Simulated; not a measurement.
# V4N2, r2SCAN +U with spin-orbit coupling: a self-consistent calculation at fixed positions

Program: an electronic-structure code (development build), plane waves with its own PAW datasets. The cell is a known structure type with other elements put in, at an estimated volume. It was generated, and needn't be a real material.

## Input

Lengths are in Å, energies in eV and positions fractional. Keys for the starting density, mixing and convergence are left out.

```yaml
crystal:
  lattice:
    - [4.83632, 0.0, 0.0]
    - [0.0, 4.83632, 0.0]
    - [0.0, 0.0, 2.967395]
  atoms:
    - { symbol: V, position: [0.296, 0.296, 0.0], spin: 2, spin_axis: [-0.8228, 0.44149, -0.35789] }
    - { symbol: V, position: [0.204, 0.796, 0.5], spin: 2, spin_axis: [-0.8228, 0.44149, -0.35789] }
    - { symbol: V, position: [0.704, 0.704, 0.0], spin: 2, spin_axis: [-0.8228, 0.44149, -0.35789] }
    - { symbol: V, position: [0.796, 0.204, 0.5], spin: 2, spin_axis: [-0.8228, 0.44149, -0.35789] }
    - { symbol: "N", position: [0.0, 0.0, 0.0] }
    - { symbol: "N", position: [0.5, 0.5, 0.5] }
kpoints:
  mp_grid: { grid: [4, 4, 6], shift: [0.5, 0.5, 0.5] }
magnetization:
  noncollinear: true
  spin_orbit: true
scf:
  occupations: { method: gaussian, width: 0.2062 }
hamiltonian:
  pseudopotentials: { kind: paw_fr }
  xc: r2scan
  hubbard:
    projectors: all-electron-ortho-atomic
    sites: [{ species: V, l: d, u_eff: 3.65 }]
basis:
  ecutwfc: 500
```

## Result

- Free energy: -12427.5587 eV per cell, -2071.2598 eV per atom (its zero depends on the PAW datasets)
- Energy extrapolated to zero smearing: -12427.5321 eV per cell
- Valence electrons: 62
- k-points at the start of the run: 96 (the crystal's symmetry wasn't imposed)
- Spin: spinor wavefunctions
- Total spin moment of the cell: about (0.0, 0.0, 0.0) μB

Electrons near each atom are the smooth valence density's integral over a sphere (radii in Å: V 1.40, N 1.02). The spheres may overlap, only waves up to 11 Å⁻¹ are summed, and the values aren't ionic charges. The spin moments are the program's own, under a smooth weight round each atom that overlaps its neighbours', so an atom can show some of a neighbour's spin and they needn't add up to the total.

| Atom | Electrons | Spin moment (x, y, z), μB |
|---|---|---|
| V 1 | 12.63 | -1.81, 0.97, -0.79 |
| V 2 | 12.63 | 1.81, -0.97, 0.79 |
| V 3 | 12.63 | 1.81, -0.97, 0.79 |
| V 4 | 12.63 | -1.81, 0.97, -0.79 |
| N 5 | 5.21 | 0.00, 0.00, 0.00 |
| N 6 | 5.21 | 0.00, 0.00, 0.00 |

Eigenvalues of the Hubbard occupation matrices (spin and orbital together):

- V 1 3d: 0.06 0.07 0.10 0.15 0.16 0.34 0.43 0.70 0.90 0.90
- V 2 3d: 0.06 0.07 0.10 0.15 0.16 0.34 0.43 0.70 0.90 0.90
- V 3 3d: 0.06 0.07 0.10 0.15 0.16 0.34 0.43 0.70 0.90 0.90
- V 4 3d: 0.06 0.07 0.10 0.15 0.16 0.34 0.43 0.70 0.90 0.90

Long-wave Fourier components of the smooth valence density, as the integral over the cell of the density times exp(-iG·r), in electrons:

| h k l | d, Å | Re | Im |
|---|---|---|---|
| 1 1 0 | 3.420 | 10.4 | 0.00 |
| 1 -1 0 | 3.420 | 10.4 | 0.00 |
| 0 1 1 | 2.529 | -2.40 | 0.00 |
| 0 1 -1 | 2.529 | -2.40 | 0.00 |
| 1 0 1 | 2.529 | -2.39 | 0.00 |
| 1 0 -1 | 2.529 | -2.39 | 0.00 |
| 0 2 0 | 2.418 | -17.7 | 0.00 |
| 2 0 0 | 2.418 | -17.9 | 0.00 |
| 1 1 1 | 2.241 | -24.0 | 0.00 |
| 1 1 -1 | 2.241 | -24.0 | 0.00 |
| 1 -1 1 | 2.241 | 24.0 | 0.00 |
| 1 -1 -1 | 2.241 | 24.0 | 0.00 |
| 1 2 0 | 2.163 | 13.2 | 0.00 |
| 1 -2 0 | 2.163 | -13.2 | 0.00 |

This state isn't known to be the ground state.
